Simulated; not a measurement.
# S4Ga2Cd, PBE: a self-consistent calculation at fixed positions

Program: an electronic-structure code (development build), plane waves with its own PAW datasets. The cell is a crystal's, with a point defect. It was generated, and needn't be a real material.

## Input

Lengths are in Å, energies in eV and positions fractional. Keys for the starting density, mixing and convergence are left out.

```yaml
crystal:
  lattice:
    - [-0.001669, 5.440739, 0.005739]
    - [5.4389, -0.001669, 0.007372]
    - [2.711956, 2.714351, -4.91435]
  atoms:
    - { symbol: S, position: [0.50309, 0.494614, 0.987974] }
    - { symbol: Ga, position: [0.731746, 0.246391, 0.503652] }
    - { symbol: Cd, position: [0.006326, 0.001371, 0.986861] }
    - { symbol: S, position: [0.406925, 0.425304, 0.714833] }
    - { symbol: S, position: [0.583764, 0.121686, 0.283914] }
    - { symbol: S, position: [0.876812, 0.861557, 0.728419] }
    - { symbol: Ga, position: [0.122346, 0.589985, 0.296279] }
kpoints:
  mp_grid: { grid: [4, 4, 4], shift: [0.0, 0.0, 0.5] }
magnetization:
  spin_polarized: false
scf:
  occupations: { method: gaussian, width: 0.0164 }
  lower_state_search: "off"
hamiltonian:
  pseudopotentials: { kind: paw }
  xc: pbe
basis:
  ecutwfc: 420
```

## Result

- Free energy: -19427.0170 eV per cell, -2775.2881 eV per atom (its zero depends on the PAW datasets)
- Energy extrapolated to zero smearing: -19427.0169 eV per cell
- Valence electrons: 70
- k-points at the start of the run: 32
- Spin: not polarised

Electrons near each atom are the smooth valence density's integral over a sphere (radii in Å: S 1.32, Ga 1.40, Cd 1.40). The spheres may overlap, only waves up to 11 Å⁻¹ are summed, and the values aren't ionic charges.

| Atom | Electrons |
|---|---|
| S 1 | 5.47 |
| Ga 2 | 12.57 |
| Cd 3 | 18.92 |
| S 4 | 5.46 |
| S 5 | 5.40 |
| S 6 | 5.37 |
| Ga 7 | 12.09 |

Long-wave Fourier components of the smooth valence density, as the integral over the cell of the density times exp(-iG·r), in electrons:

| h k l | d, Å | Re | Im |
|---|---|---|---|
| 0 0 1 | 4.921 | 4.37 | -4.39 |
| 1 0 0 | 4.766 | 15.0 | 5.41 |
| 0 1 0 | 4.766 | 5.63 | -6.94 |
| 1 0 1 | 4.757 | 6.60 | -13.0 |
| 0 1 1 | 4.755 | 16.4 | 15.5 |
| 1 -1 0 | 3.848 | 2.41 | -0.37 |
| 1 1 1 | 3.845 | 15.5 | -0.27 |
| 1 1 0 | 3.035 | 23.4 | 16.9 |
| 1 -1 1 | 3.032 | 28.4 | 17.2 |
| 1 -1 -1 | 3.030 | 26.1 | -17.5 |
| 1 1 2 | 3.025 | 22.3 | -13.7 |
| 0 1 -1 | 2.812 | 10.1 | 1.79 |
| 1 0 -1 | 2.812 | 15.5 | -4.08 |
| 1 0 2 | 2.807 | 9.27 | 16.6 |

This state isn't known to be the ground state.
